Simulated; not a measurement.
# Pb2Ni3S2, B3LYP: a self-consistent calculation at fixed positions

Program: an electronic-structure code (development build), plane waves with its own PAW datasets. The cell is strained, with displaced atoms. It was generated, and needn't be a real material.

## Input

Lengths are in Å, energies in eV and positions fractional. Keys for the starting density, mixing and convergence are left out.

```yaml
crystal:
  lattice:
    - [2.783258, -1.659857, -4.581998]
    - [-0.0831, 3.281164, -4.619253]
    - [2.8587, 1.607458, 4.646722]
  atoms:
    - { symbol: Pb, position: [0.00463, 0.001871, 0.003388] }
    - { symbol: Pb, position: [0.503887, 0.497195, 0.499983] }
    - { symbol: Ni, position: [0.501068, 0.004754, 0.506253] }
    - { symbol: Ni, position: [0.002525, 0.498866, 0.508806] }
    - { symbol: Ni, position: [0.994739, 0.003375, 0.509177] }
    - { symbol: S, position: [0.280467, 0.283908, 0.854728] }
    - { symbol: S, position: [0.71759, 0.709963, 0.13997] }
kpoints:
  mp_grid: { grid: [2, 2, 2], shift: [0, 0, 0] }
magnetization:
  spin_polarized: false
scf:
  occupations: { method: fermi_dirac }
hamiltonian:
  pseudopotentials: { kind: paw }
  xc: b3lyp
basis:
  ecutwfc: 420
```

## Result

The hybrid ran on the mesh above. Its free energy and density were then corrected to a 4×4×4 mesh, by adding the change that a BLYP run showed between the two meshes.

- Free energy: -43195.2812 eV per cell, -6170.7545 eV per atom (its zero depends on the PAW datasets)
- Valence electrons: 94
- k-points at the start of the run: 8
- Spin: not polarised

Electrons near each atom are the smooth valence density's integral over a sphere (radii in Å: Pb 1.40, Ni 1.38, S 1.32). The spheres may overlap, only waves up to 11 Å⁻¹ are summed, and the values aren't ionic charges.

| Atom | Electrons |
|---|---|
| Pb 1 | 11.93 |
| Pb 2 | 11.97 |
| Ni 3 | 17.64 |
| Ni 4 | 17.64 |
| Ni 5 | 17.74 |
| S 6 | 5.41 |
| S 7 | 5.35 |

Long-wave Fourier components of the smooth valence density, as its integral over the cell times exp(-iG·r), in electrons:

| h k l | d, Å | Re | Im |
|---|---|---|---|
| 0 1 0 | 4.634 | 13.9 | -1.26 |
| 1 0 0 | 4.615 | 14.2 | 0.33 |
| 1 1 -1 | 4.615 | 13.8 | -0.48 |
| 0 0 1 | 4.607 | -42.3 | 2.29 |
| 0 1 -1 | 4.057 | -3.16 | 0.50 |
| 1 0 -1 | 4.004 | -2.97 | -1.73 |
| 1 1 0 | 3.939 | -3.18 | 0.25 |
| 1 -1 0 | 2.856 | 5.58 | 0.25 |
| 1 1 -2 | 2.844 | 3.60 | -0.29 |
| 1 2 -1 | 2.832 | 5.38 | -1.76 |
| 1 0 1 | 2.820 | 3.66 | 0.23 |
| 0 1 1 | 2.810 | 3.53 | 1.36 |
| 2 1 -1 | 2.806 | 5.24 | -1.41 |
| 0 2 -1 | 2.443 | -37.2 | -1.00 |

This state isn't known to be the ground state.
